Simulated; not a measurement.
# Be2HgSe4, a composed functional: a self-consistent calculation at fixed positions

Program: an electronic-structure code (development build), plane waves with its own PAW datasets. The cell is a known structure type with other elements put in, then strained and with its atoms displaced. It was generated, and needn't be a real material.

## Input

Lengths are in Å, energies in eV and positions fractional. Keys for the starting density, mixing and convergence are left out.

```yaml
crystal:
  lattice:
    - [-0.017071, 5.586488, -0.037011]
    - [5.557408, -0.017071, 0.063055]
    - [2.711227, 2.819305, -5.307244]
  atoms:
    - { symbol: Be, position: [0.465236, 0.505557, 0.978877] }
    - { symbol: Hg, position: [0.028732, 0.082471, 0.959502] }
    - { symbol: Be, position: [0.746055, 0.25813, 0.499883] }
    - { symbol: Se, position: [0.409067, 0.420522, 0.752236] }
    - { symbol: Se, position: [0.556558, 0.144362, 0.279863] }
    - { symbol: Se, position: [0.891244, 0.852012, 0.691457] }
    - { symbol: Se, position: [0.138623, 0.628277, 0.262179] }
kpoints:
  mp_grid: { grid: [4, 4, 4], shift: [0.5, 0.5, 0.5] }
magnetization:
  spin_polarized: false
scf:
  occupations: { method: fermi_dirac, width: 0.0376 }
  lower_state_search: "off"
hamiltonian:
  pseudopotentials: { kind: paw }
  xc: { exchange: r2scan, correlation: pbe }
basis:
  ecutwfc: 500
```

## Result

- Free energy: -35923.9443 eV per cell, -5131.9920 eV per atom (its zero depends on the PAW datasets)
- Energy extrapolated to zero smearing: -35923.9282 eV per cell
- Valence electrons: 88
- k-points at the start of the run: 32
- Spin: not polarised

Electrons near each atom are the smooth valence density's integral over a sphere (radii in Å: Be 1.31, Hg 1.40, Se 1.40). The spheres may overlap, only waves up to 11 Å⁻¹ are summed, and the values aren't ionic charges.

| Atom | Electrons |
|---|---|
| Be 1 | 2.29 |
| Hg 2 | 18.63 |
| Be 3 | 1.58 |
| Se 4 | 15.42 |
| Se 5 | 14.92 |
| Se 6 | 14.85 |
| Se 7 | 14.92 |

Long-wave Fourier components of the smooth valence density, as its integral over the cell times exp(-iG·r), in electrons:

| h k l | d, Å | Re | Im |
|---|---|---|---|
| 0 0 1 | 5.319 | 7.89 | 3.74 |
| 1 0 1 | 4.972 | 6.72 | -1.41 |
| 0 1 0 | 4.971 | 8.18 | -5.74 |
| 1 0 0 | 4.919 | 10.1 | -6.54 |
| 0 1 1 | 4.880 | 6.38 | -9.24 |
| 1 -1 0 | 3.951 | 15.5 | -2.82 |
| 1 1 1 | 3.928 | 15.7 | -5.65 |
| 1 -1 1 | 3.211 | 7.55 | 51.9 |
| 1 1 0 | 3.170 | 13.8 | 34.8 |
| 1 1 2 | 3.150 | 12.3 | -41.9 |
| 1 -1 -1 | 3.134 | 16.2 | -38.7 |
| 0 1 -1 | 3.020 | 8.81 | -7.89 |
| 1 0 2 | 3.011 | 21.5 | 1.10 |
| 1 0 -1 | 2.976 | 14.0 | -10.0 |

This state isn't known to be the ground state.
